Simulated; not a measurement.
# O2HgCs2, a composed functional: a self-consistent calculation at fixed positions

Program: an electronic-structure code (development build), plane waves with its own PAW datasets. The cell matches entry 1537428 of the Crystallography Open Database, at 0.961 times its volume per atom.

## Input

Lengths are in Å, energies in eV and positions fractional. Keys for the starting density, mixing and convergence are left out.

```yaml
crystal:
  lattice:
    - [-2.14650752, 2.14650752, 7.15995957]
    - [2.14650752, -2.14650752, 7.15995957]
    - [2.14650752, 2.14650752, -7.15995957]
  atoms:
    - { symbol: O, position: [0.136, 0.136, 0.0] }
    - { symbol: O, position: [0.864, 0.864, 0.0] }
    - { symbol: Hg, position: [0.0, 0.0, 0.0] }
    - { symbol: Cs, position: [0.343, 0.343, 0.0] }
    - { symbol: Cs, position: [0.657, 0.657, 0.0] }
kpoints:
  mp_grid: { grid: [5, 5, 6], shift: [0.5, 0.5, 0.5] }
magnetization:
  spin_polarized: false
scf:
  occupations: { method: cold, width: 0.2477 }
  lower_state_search: "off"
hamiltonian:
  pseudopotentials: { kind: paw }
  xc:
    exchange: { pbe: { weight: 1.0, kappa: 1.065, mu: 0.2175 } }
    correlation: pbe
basis:
  ecutwfc: 420
```

## Result

- Free energy: -26300.2660 eV per cell, -5260.0532 eV per atom (its zero depends on the PAW datasets)
- Energy extrapolated to zero smearing: -26300.2660 eV per cell
- Valence electrons: 50
- k-points at the start of the run: 45
- Spin: not polarised

Electrons near each atom are the smooth valence density's integral over a sphere (radii in Å: O 0.95, Hg 1.40, Cs 1.40). The spheres may overlap, only waves up to 11 Å⁻¹ are summed, and the values aren't ionic charges.

| Atom | Electrons |
|---|---|
| O 1 | 5.60 |
| O 2 | 5.60 |
| Hg 3 | 18.96 |
| Cs 4 | 6.73 |
| Cs 5 | 6.73 |

Long-wave Fourier components of the smooth valence density, as its integral over the cell times exp(-iG·r), in electrons:

| h k l | d, Å | Re | Im |
|---|---|---|---|
| 1 1 -1 | 7.160 | 10.8 | 0.00 |
| 0 1 0 | 4.112 | 16.9 | 0.00 |
| 0 1 -1 | 4.112 | 16.9 | 0.00 |
| 1 0 0 | 4.112 | 16.9 | 0.00 |
| 1 0 -1 | 4.112 | 16.9 | 0.00 |
| 2 2 -2 | 3.580 | -1.48 | 0.00 |
| 2 1 -2 | 3.192 | 11.8 | 0.00 |
| 1 2 -2 | 3.192 | 11.8 | 0.00 |
| 1 2 -1 | 3.192 | 11.8 | 0.00 |
| 2 1 -1 | 3.192 | 11.8 | 0.00 |
| 0 0 1 | 3.036 | 27.8 | 0.00 |
| 1 -1 0 | 3.036 | 27.8 | 0.00 |
| 0 2 -1 | 2.795 | 8.47 | 0.00 |
| 1 1 0 | 2.795 | 8.47 | 0.00 |

This state isn't known to be the ground state.
